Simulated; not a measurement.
# Mn2AuO3, r2SCAN: a self-consistent calculation at fixed positions

Program: an electronic-structure code (development build), plane waves with its own PAW datasets. The cell is a known structure type with other elements put in, at an estimated volume. It was generated, and needn't be a real material.

## Input

Lengths are in Å, energies in eV and positions fractional. Keys for the starting density, mixing and convergence are left out.

```yaml
crystal:
  lattice:
    - [0.0, 0.0, 3.2281017]
    - [0.0, -3.43325604, 0.0]
    - [5.61059586, 1.71662753, -1.61405085]
  atoms:
    - { symbol: Mn, position: [0.3539, 0.3539, 0.7078] }
    - { symbol: Mn, position: [0.6461, 0.6461, 0.2922] }
    - { symbol: Au, position: [0.0, 0.0, 0.0] }
    - { symbol: O, position: [0.0, 0.5, 0.0] }
    - { symbol: O, position: [0.1519, 0.1519, 0.3038] }
    - { symbol: O, position: [0.8481, 0.8481, 0.6962] }
kpoints:
  mp_grid: { grid: [6, 6, 3], shift: [0.0, 0.0, 0.0] }
magnetization:
  spin_polarized: false
scf:
  occupations: { method: cold, width: 0.1728 }
  lower_state_search: "off"
hamiltonian:
  pseudopotentials: { kind: paw }
  xc: r2scan
basis:
  ecutwfc: 500
```

## Result

- Free energy: -22659.6182 eV per cell, -3776.6030 eV per atom (its zero depends on the PAW datasets)
- Energy extrapolated to zero smearing: -22659.6290 eV per cell
- Valence electrons: 67
- k-points at the start of the run: 56
- Spin: not polarised

Electrons near each atom are the smooth valence density's integral over a sphere (radii in Å: Mn 1.40, Au 1.40, O 0.95). The spheres may overlap, only waves up to 11 Å⁻¹ are summed, and the values aren't ionic charges.

| Atom | Electrons |
|---|---|
| Mn 1 | 14.19 |
| Mn 2 | 14.19 |
| Au 3 | 20.81 |
| O 4 | 6.26 |
| O 5 | 5.95 |
| O 6 | 5.95 |

Long-wave Fourier components of the smooth valence density, as its integral over the cell times exp(-iG·r), in electrons:

| h k l | d, Å | Re | Im |
|---|---|---|---|
| 0 0 1 | 5.611 | 11.0 | 0.00 |
| 0 1 -1 | 3.283 | -0.05 | 0.00 |
| 0 1 0 | 3.283 | -0.05 | 0.00 |
| 1 0 0 | 3.102 | 8.62 | 0.00 |
| 1 0 -1 | 3.102 | 8.62 | 0.00 |
| 0 0 2 | 2.805 | -8.71 | 0.00 |
| 0 1 -2 | 2.529 | 15.6 | 0.00 |
| 0 1 1 | 2.529 | 15.6 | 0.00 |
| 1 0 1 | 2.444 | 22.6 | 0.00 |
| 1 0 -2 | 2.444 | 22.6 | 0.00 |
| 1 1 -1 | 2.352 | 30.1 | 0.00 |
| 1 -1 0 | 2.352 | 30.1 | 0.00 |
| 1 1 -2 | 2.169 | -1.92 | 0.00 |
| 1 -1 1 | 2.169 | -1.92 | 0.00 |

This state isn't known to be the ground state.
